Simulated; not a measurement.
# Hg2In4S8, r2SCAN: a self-consistent calculation at fixed positions

Program: an electronic-structure code (development build), plane waves with its own PAW datasets. The cell is strained, with displaced atoms. It was generated, and needn't be a real material.

## Input

Lengths are in Å, energies in eV and positions fractional. Keys for the starting density, mixing and convergence are left out.

```yaml
crystal:
  lattice:
    - [-0.013955, 5.473536, 5.360676]
    - [5.424565, -0.044326, 5.391048]
    - [5.359286, 5.438628, 0.020953]
  atoms:
    - { symbol: Hg, position: [0.986577, 0.988139, 0.009354] }
    - { symbol: Hg, position: [0.260616, 0.226768, 0.254363] }
    - { symbol: In, position: [0.618583, 0.624019, 0.630812] }
    - { symbol: In, position: [0.135227, 0.604876, 0.627668] }
    - { symbol: In, position: [0.619723, 0.612271, 0.136775] }
    - { symbol: In, position: [0.618036, 0.121953, 0.629646] }
    - { symbol: S, position: [0.391675, 0.383837, 0.39566] }
    - { symbol: S, position: [0.41102, 0.872492, 0.847487] }
    - { symbol: S, position: [0.385305, 0.372593, 0.850824] }
    - { symbol: S, position: [0.866457, 0.41696, 0.851519] }
    - { symbol: S, position: [0.815472, 0.39438, 0.405733] }
    - { symbol: S, position: [0.876763, 0.866296, 0.860594] }
    - { symbol: S, position: [0.387876, 0.846698, 0.380673] }
    - { symbol: S, position: [0.866114, 0.865157, 0.421115] }
kpoints:
  mp_grid: { grid: [3, 3, 3], shift: [0.0, 0.5, 0.0] }
magnetization:
  spin_polarized: false
scf:
  occupations: { method: fermi_dirac, width: 0.0206 }
  lower_state_search: "off"
hamiltonian:
  pseudopotentials: { kind: paw }
  xc: r2scan
basis:
  ecutwfc: 500
```

## Result

- Free energy: -57357.5065 eV per cell, -4096.9648 eV per atom (its zero depends on the PAW datasets)
- Energy extrapolated to zero smearing: -57357.5065 eV per cell
- Valence electrons: 140
- k-points at the start of the run: 14
- Spin: not polarised

Electrons near each atom are the smooth valence density's integral over a sphere (radii in Å: Hg 1.40, In 1.40, S 1.32). The spheres may overlap, only waves up to 11 Å⁻¹ are summed, and the values aren't ionic charges.

| Atom | Electrons |
|---|---|
| Hg 1 | 18.58 |
| Hg 2 | 18.56 |
| In 3 | 11.49 |
| In 4 | 11.49 |
| In 5 | 11.42 |
| In 6 | 11.54 |
| S 7 | 5.48 |
| S 8 | 5.41 |
| S 9 | 5.43 |
| S 10 | 5.41 |
| S 11 | 5.42 |
| S 12 | 5.40 |
| S 13 | 5.44 |
| S 14 | 5.40 |

Long-wave Fourier components of the smooth valence density, as the integral over the cell of the density times exp(-iG·r), in electrons:

| h k l | d, Å | Re | Im |
|---|---|---|---|
| 0 1 0 | 6.305 | 0.60 | 0.66 |
| 1 0 0 | 6.257 | -4.08 | 1.37 |
| 1 1 1 | 6.237 | -1.56 | -0.17 |
| 0 0 1 | 6.204 | -2.61 | 1.45 |
| 1 0 1 | 5.478 | 1.81 | 1.93 |
| 0 1 1 | 5.398 | 1.61 | -1.84 |
| 1 1 0 | 5.365 | 0.10 | 1.64 |
| 1 -1 0 | 3.873 | 30.2 | -3.44 |
| 0 1 -1 | 3.836 | 29.6 | 4.11 |
| 2 1 1 | 3.830 | 29.8 | 3.54 |
| 1 2 1 | 3.824 | 29.2 | 8.01 |
| 1 1 2 | 3.817 | 30.1 | 3.62 |
| 1 0 -1 | 3.787 | 30.2 | 0.55 |
| 1 -1 1 | 3.310 | 19.4 | -26.3 |

This state isn't known to be the ground state.
